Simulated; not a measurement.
# Sb2I6, PBE: a self-consistent calculation at fixed positions

Program: an electronic-structure code (development build), plane waves with its own PAW datasets. The cell is strained, with displaced atoms. It was generated, and needn't be a real material.

## Input

Lengths are in Å, energies in eV and positions fractional. Keys for the starting density, mixing and convergence are left out.

```yaml
crystal:
  lattice:
    - [3.667343, 5.960431, 0.196098]
    - [-3.856343, 6.06955, 0.211186]
    - [0.048948, -3.790985, 6.894217]
  atoms:
    - { symbol: Sb, position: [0.187988, 0.208986, 0.56315] }
    - { symbol: Sb, position: [0.750778, 0.856303, 0.435576] }
    - { symbol: I, position: [0.416539, 0.062816, 0.233094] }
    - { symbol: I, position: [0.706167, 0.431557, 0.235761] }
    - { symbol: I, position: [0.092876, 0.705192, 0.234145] }
    - { symbol: I, position: [0.594856, 0.920528, 0.786037] }
    - { symbol: I, position: [0.256707, 0.539724, 0.724262] }
    - { symbol: I, position: [0.938254, 0.25473, 0.783358] }
kpoints:
  mp_grid: { grid: [3, 3, 3], shift: [0.0, 0.5, 0.5] }
magnetization:
  spin_polarized: false
scf:
  occupations: { method: fermi_dirac, width: 0.0412 }
  lower_state_search: "off"
hamiltonian:
  pseudopotentials: { kind: paw }
  xc: pbe
basis:
  ecutwfc: 420
```

## Result

- Free energy: -58046.8596 eV per cell, -7255.8575 eV per atom (its zero depends on the PAW datasets)
- Energy extrapolated to zero smearing: -58046.8596 eV per cell
- Valence electrons: 132
- k-points at the start of the run: 14
- Spin: not polarised

Electrons near each atom are the smooth valence density's integral over a sphere (radii in Å: Sb 1.40, I 1.40). The spheres may overlap, only waves up to 11 Å⁻¹ are summed, and the values aren't ionic charges.

| Atom | Electrons |
|---|---|
| Sb 1 | 13.14 |
| Sb 2 | 13.02 |
| I 3 | 15.19 |
| I 4 | 15.04 |
| I 5 | 15.07 |
| I 6 | 15.05 |
| I 7 | 15.24 |
| I 8 | 15.09 |

Long-wave Fourier components of the smooth valence density, as its integral over the cell times exp(-iG·r), in electrons:

| h k l | d, Å | Re | Im |
|---|---|---|---|
| 0 0 1 | 7.019 | -15.7 | -0.85 |
| 0 1 0 | 6.243 | 5.42 | -3.94 |
| 1 0 0 | 6.080 | 1.37 | -1.16 |
| 1 1 -1 | 5.677 | 9.78 | -0.24 |
| 0 1 -1 | 5.418 | -19.5 | 0.07 |
| 1 1 0 | 5.367 | -24.8 | 2.81 |
| 1 0 -1 | 5.325 | -13.3 | -2.61 |
| 0 1 1 | 4.157 | 8.42 | 0.52 |
| 1 0 1 | 4.102 | 3.81 | 9.64 |
| 1 1 -2 | 3.837 | -6.19 | 1.88 |
| 1 -1 0 | 3.760 | -12.6 | 11.8 |
| 1 2 -1 | 3.578 | -13.4 | -9.89 |
| 1 1 1 | 3.558 | 16.0 | -7.27 |
| 0 0 2 | 3.509 | -51.3 | -0.56 |

This state isn't known to be the ground state.
